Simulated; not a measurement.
# Fe2Cr4O8, PBE +U: a self-consistent calculation at fixed positions

Program: an electronic-structure code (development build), plane waves with its own PAW datasets. The cell is strained, with displaced atoms. It was generated, and needn't be a real material.

## Input

Lengths are in Å, energies in eV and positions fractional. Keys for the starting density, mixing and convergence are left out.

```yaml
crystal:
  lattice:
    - [2.907518, -0.017963, 0.003991]
    - [1.483404, -4.792691, -0.00357]
    - [-0.013496, -0.011403, -9.855663]
  atoms:
    - { symbol: Fe, position: [0.098329, 0.770824, 0.743175] }
    - { symbol: Fe, position: [0.885167, 0.226754, 0.248128] }
    - { symbol: Cr, position: [0.332745, 0.272779, 0.932805] }
    - { symbol: Cr, position: [0.617189, 0.736117, 0.423745] }
    - { symbol: Cr, position: [0.614316, 0.727336, 0.079329] }
    - { symbol: Cr, position: [0.369694, 0.265312, 0.569336] }
    - { symbol: O, position: [0.000236, 0.010437, 0.006445] }
    - { symbol: O, position: [0.00265, 0.002997, 0.491679] }
    - { symbol: O, position: [0.460942, 0.049161, 0.746391] }
    - { symbol: O, position: [0.530846, 0.953862, 0.244701] }
    - { symbol: O, position: [0.27387, 0.479231, 0.386919] }
    - { symbol: O, position: [0.732049, 0.533194, 0.881989] }
    - { symbol: O, position: [0.715102, 0.523915, 0.619236] }
    - { symbol: O, position: [0.27635, 0.477643, 0.111421] }
kpoints:
  mp_grid: { grid: [6, 4, 2], shift: [0.0, 0.5, 0.0] }
magnetization:
  spin_polarized: true
scf:
  occupations: { method: fermi_dirac }
hamiltonian:
  pseudopotentials: { kind: paw }
  xc: pbe
  hubbard:
    projectors: all-electron-ortho-atomic
    sites:
      - { species: Cr, l: d, u: 4.93, j: 0.5 }
      - { species: Fe, l: d, u: 6.44, j: 0.62 }
basis:
  ecutwfc: 420
```

## Result

- Free energy: -27000.9734 eV per cell, -1928.6410 eV per atom (its zero depends on the PAW datasets)
- Energy extrapolated to zero smearing: -27000.9734 eV per cell
- Valence electrons: 136
- k-points at the start of the run: 24
- Spin: collinear
- Total spin moment of the cell: about 0.0 μB

Electrons near each atom are the smooth valence density's integral over a sphere (radii in Å: Fe 1.40, Cr 1.40, O 0.95). The spheres may overlap, only waves up to 11 Å⁻¹ are summed, and the values aren't ionic charges. The spin moments are the program's own, from other spheres that don't overlap.

| Atom | Electrons | Spin moment, μB |
|---|---|---|
| Fe 1 | 15.49 | -3.32 |
| Fe 2 | 15.48 | 3.31 |
| Cr 3 | 13.83 | 2.34 |
| Cr 4 | 13.89 | -2.33 |
| Cr 5 | 14.02 | -2.27 |
| Cr 6 | 13.84 | 2.36 |
| O 7 | 5.74 | 0.02 |
| O 8 | 5.76 | 0.00 |
| O 9 | 5.77 | -0.10 |
| O 10 | 5.82 | 0.09 |
| O 11 | 5.78 | 0.01 |
| O 12 | 5.74 | 0.00 |
| O 13 | 5.75 | 0.00 |
| O 14 | 5.82 | 0.01 |

Long-wave Fourier components of the smooth valence density, as its integral over the cell times exp(-iG·r), in electrons:

| h k l | d, Å | Re | Im |
|---|---|---|---|
| 0 0 1 | 9.856 | -0.37 | -1.59 |
| 0 0 2 | 4.928 | 3.35 | -2.40 |
| 0 1 0 | 4.783 | -1.76 | -0.03 |
| 0 1 1 | 4.307 | -6.68 | -1.73 |
| 0 1 -1 | 4.299 | 4.67 | 0.02 |
| 0 1 2 | 3.436 | -7.78 | -2.65 |
| 0 1 -2 | 3.428 | -8.51 | -1.83 |
| 0 0 3 | 3.285 | 1.00 | -2.53 |
| 1 1 0 | 2.791 | -7.00 | -2.00 |
| 1 0 0 | 2.772 | -8.94 | -1.81 |
| 0 1 3 | 2.711 | 49.4 | -0.01 |
| 0 1 -3 | 2.705 | -50.0 | 0.73 |
| 1 1 -1 | 2.687 | 14.5 | 0.16 |
| 1 1 1 | 2.684 | -17.1 | -3.87 |

This state isn't known to be the ground state.
